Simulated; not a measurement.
# Br2Sc2O2, PBE: a self-consistent calculation at fixed positions

Program: an electronic-structure code (development build), plane waves with its own PAW datasets. The cell is a known structure type with other elements put in, at an estimated volume. It was generated, and needn't be a real material.

## Input

Lengths are in Å, energies in eV and positions fractional. Keys for the starting density, mixing and convergence are left out.

```yaml
crystal:
  lattice:
    - [3.73354, 0.0, 0.0]
    - [0.0, 3.73354, 0.0]
    - [0.0, 0.0, 8.196682]
  atoms:
    - { symbol: Br, position: [0.0, 0.5, 0.67] }
    - { symbol: Br, position: [0.5, 0.0, 0.33] }
    - { symbol: Sc, position: [0.0, 0.5, 0.133] }
    - { symbol: Sc, position: [0.5, 0.0, 0.867] }
    - { symbol: O, position: [0.0, 0.0, 0.0] }
    - { symbol: O, position: [0.5, 0.5, 0.0] }
kpoints:
  mp_grid: { grid: [5, 5, 3], shift: [0.0, 0.0, 0.0] }
magnetization:
  spin_polarized: false
scf:
  occupations: { method: fermi_dirac, width: 0.0624 }
  lower_state_search: "off"
hamiltonian:
  pseudopotentials: { kind: paw }
  xc: pbe
basis:
  ecutwfc: 420
```

## Result

- Free energy: -10983.8841 eV per cell, -1830.6474 eV per atom (its zero depends on the PAW datasets)
- Energy extrapolated to zero smearing: -10983.8841 eV per cell
- Valence electrons: 48
- k-points at the start of the run: 12
- Spin: not polarised

Electrons near each atom are the smooth valence density's integral over a sphere (radii in Å: Br 1.40, Sc 1.40, O 0.95). The spheres may overlap, only waves up to 11 Å⁻¹ are summed, and the values aren't ionic charges.

| Atom | Electrons |
|---|---|
| Br 1 | 6.08 |
| Br 2 | 6.08 |
| Sc 3 | 9.57 |
| Sc 4 | 9.57 |
| O 5 | 5.70 |
| O 6 | 5.70 |

Long-wave Fourier components of the smooth valence density, as the integral over the cell of the density times exp(-iG·r), in electrons:

| h k l | d, Å | Re | Im |
|---|---|---|---|
| 0 0 1 | 8.197 | 18.9 | 0.00 |
| 0 0 2 | 4.098 | 4.40 | 0.00 |
| 0 1 1 | 3.398 | 0.00 | 3.85 |
| 0 1 -1 | 3.398 | 0.00 | -3.85 |
| 1 0 1 | 3.398 | 0.00 | -3.85 |
| 1 0 -1 | 3.398 | 0.00 | 3.85 |
| 0 1 2 | 2.760 | 0.00 | 15.7 |
| 0 1 -2 | 2.760 | 0.00 | -15.7 |
| 1 0 2 | 2.760 | 0.00 | -15.7 |
| 1 0 -2 | 2.760 | 0.00 | 15.7 |
| 0 0 3 | 2.732 | 3.79 | 0.00 |
| 1 1 0 | 2.640 | -7.14 | 0.00 |
| 1 -1 0 | 2.640 | -7.14 | 0.00 |
| 1 1 1 | 2.513 | 2.57 | 0.00 |

This state isn't known to be the ground state.
